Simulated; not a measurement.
# O6Ba2MoCo, r2SCAN: a self-consistent calculation at fixed positions

Program: an electronic-structure code (development build), plane waves with its own PAW datasets. The cell is strained, with displaced atoms. It was generated, and needn't be a real material.

## Input

Lengths are in Å, energies in eV and positions fractional. Keys for the starting density, mixing and convergence are left out.

```yaml
crystal:
  lattice:
    - [-0.01228, 4.134117, 4.108312]
    - [4.159763, -0.052995, 4.149028]
    - [4.114629, 4.129699, -0.007862]
  atoms:
    - { symbol: O, position: [0.741356, 0.274153, 0.260683] }
    - { symbol: O, position: [0.261578, 0.727459, 0.260943] }
    - { symbol: O, position: [0.248023, 0.730951, 0.742192] }
    - { symbol: O, position: [0.74958, 0.247726, 0.75119] }
    - { symbol: O, position: [0.275582, 0.267773, 0.718281] }
    - { symbol: O, position: [0.728748, 0.745217, 0.261592] }
    - { symbol: Ba, position: [0.262289, 0.25935, 0.249069] }
    - { symbol: Ba, position: [0.741522, 0.766306, 0.74294] }
    - { symbol: Mo, position: [0.503045, 0.495237, 0.506701] }
    - { symbol: Co, position: [0.001628, 0.016494, 0.986774] }
kpoints:
  mp_grid: { grid: [4, 4, 4], shift: [0.5, 0.0, 0.0] }
magnetization:
  spin_polarized: false
scf:
  occupations: { method: fermi_dirac }
  lower_state_search: "off"
hamiltonian:
  pseudopotentials: { kind: paw }
  xc: r2scan
basis:
  ecutwfc: 500
```

## Result

- Free energy: -25446.9212 eV per cell, -2544.6921 eV per atom (its zero depends on the PAW datasets)
- Energy extrapolated to zero smearing: -25446.8544 eV per cell
- Valence electrons: 87
- k-points at the start of the run: 32
- Spin: not polarised

Electrons near each atom are the smooth valence density's integral over a sphere (radii in Å: O 0.95, Ba 1.40, Mo 1.40, Co 1.39). The spheres may overlap, only waves up to 11 Å⁻¹ are summed, and the values aren't ionic charges.

| Atom | Electrons |
|---|---|
| O 1 | 5.69 |
| O 2 | 5.66 |
| O 3 | 5.68 |
| O 4 | 5.67 |
| O 5 | 5.73 |
| O 6 | 5.67 |
| Ba 7 | 7.35 |
| Ba 8 | 7.34 |
| Mo 9 | 13.33 |
| Co 10 | 16.25 |

Long-wave Fourier components of the smooth valence density, as the integral over the cell of the density times exp(-iG·r), in electrons:

| h k l | d, Å | Re | Im |
|---|---|---|---|
| 0 1 0 | 4.839 | 1.49 | -1.81 |
| 1 0 0 | 4.776 | 1.22 | 0.09 |
| 0 0 1 | 4.770 | 1.55 | 1.52 |
| 1 1 1 | 4.758 | 2.23 | -0.19 |
| 1 0 1 | 4.158 | 23.4 | 1.85 |
| 0 1 1 | 4.143 | 23.6 | 1.11 |
| 1 1 0 | 4.132 | 23.6 | 0.69 |
| 1 -1 0 | 2.955 | 17.4 | 2.08 |
| 0 1 -1 | 2.948 | 17.3 | -2.67 |
| 1 2 1 | 2.937 | 17.6 | -1.55 |
| 1 1 2 | 2.915 | 17.2 | 0.79 |
| 1 0 -1 | 2.914 | 17.5 | -0.92 |
| 2 1 1 | 2.914 | 17.1 | -0.69 |
| 1 -1 1 | 2.525 | 4.38 | 2.30 |

This state isn't known to be the ground state. Spin polarisation was switched off, and a magnetic state may lie much lower.
